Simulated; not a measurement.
# Tb2Ru2As2O2, PBE: a self-consistent calculation at fixed positions

Program: an electronic-structure code (development build), plane waves with its own PAW datasets. The cell is strained, with displaced atoms. It was generated, and needn't be a real material.

## Input

Lengths are in Å, energies in eV and positions fractional. Keys for the starting density, mixing and convergence are left out.

```yaml
crystal:
  lattice:
    - [4.014196, 0.004594, 0.013706]
    - [0.004594, 4.070406, 0.076949]
    - [0.02748, 0.154285, 8.02572]
  atoms:
    - { symbol: Tb, position: [0.255263, 0.214045, 0.156201] }
    - { symbol: Tb, position: [0.726535, 0.805824, 0.854479] }
    - { symbol: Ru, position: [0.745447, 0.232954, 0.52766] }
    - { symbol: Ru, position: [0.259503, 0.68432, 0.491752] }
    - { symbol: As, position: [0.25067, 0.213135, 0.662628] }
    - { symbol: As, position: [0.72828, 0.754277, 0.3221] }
    - { symbol: O, position: [0.769625, 0.227978, 0.014087] }
    - { symbol: O, position: [0.214163, 0.817521, 0.986989] }
kpoints:
  mp_grid: { grid: [5, 5, 3], shift: [0.0, 0.5, 0.0] }
magnetization:
  spin_polarized: false
scf:
  occupations: { method: fermi_dirac }
  lower_state_search: "off"
hamiltonian:
  pseudopotentials: { kind: paw }
  xc: pbe
basis:
  ecutwfc: 420
```

## Result

- Free energy: -42488.9637 eV per cell, -5311.1205 eV per atom (its zero depends on the PAW datasets)
- Energy extrapolated to zero smearing: -42488.1841 eV per cell
- Valence electrons: 112
- k-points at the start of the run: 38
- Spin: not polarised

Electrons near each atom are the smooth valence density's integral over a sphere (radii in Å: Tb 1.40, Ru 1.40, As 1.40, O 0.95). The spheres may overlap, only waves up to 11 Å⁻¹ are summed, and the values aren't ionic charges.

| Atom | Electrons |
|---|---|
| Tb 1 | 16.95 |
| Tb 2 | 16.96 |
| Ru 3 | 15.48 |
| Ru 4 | 15.44 |
| As 5 | 14.77 |
| As 6 | 14.35 |
| O 7 | 5.65 |
| O 8 | 5.66 |

Long-wave Fourier components of the smooth valence density, as its integral over the cell times exp(-iG·r), in electrons:

| h k l | d, Å | Re | Im |
|---|---|---|---|
| 0 0 1 | 8.021 | -11.0 | 0.43 |
| 0 1 0 | 4.068 | 10.4 | -1.54 |
| 1 0 0 | 4.014 | -3.45 | -0.13 |
| 0 0 2 | 4.011 | 11.8 | -3.53 |
| 0 1 1 | 3.685 | 9.59 | 5.23 |
| 1 0 1 | 3.599 | -1.49 | 2.01 |
| 1 0 -1 | 3.580 | 5.45 | 1.68 |
| 0 1 -1 | 3.574 | 8.43 | -2.09 |
| 0 1 2 | 2.912 | -46.0 | -1.71 |
| 1 1 0 | 2.860 | -14.6 | 0.54 |
| 1 -1 0 | 2.854 | 14.5 | 5.25 |
| 1 0 2 | 2.847 | -29.5 | -2.62 |
| 1 0 -2 | 2.828 | 33.5 | 1.66 |
| 0 1 -2 | 2.803 | 37.6 | 0.18 |

This state isn't known to be the ground state.
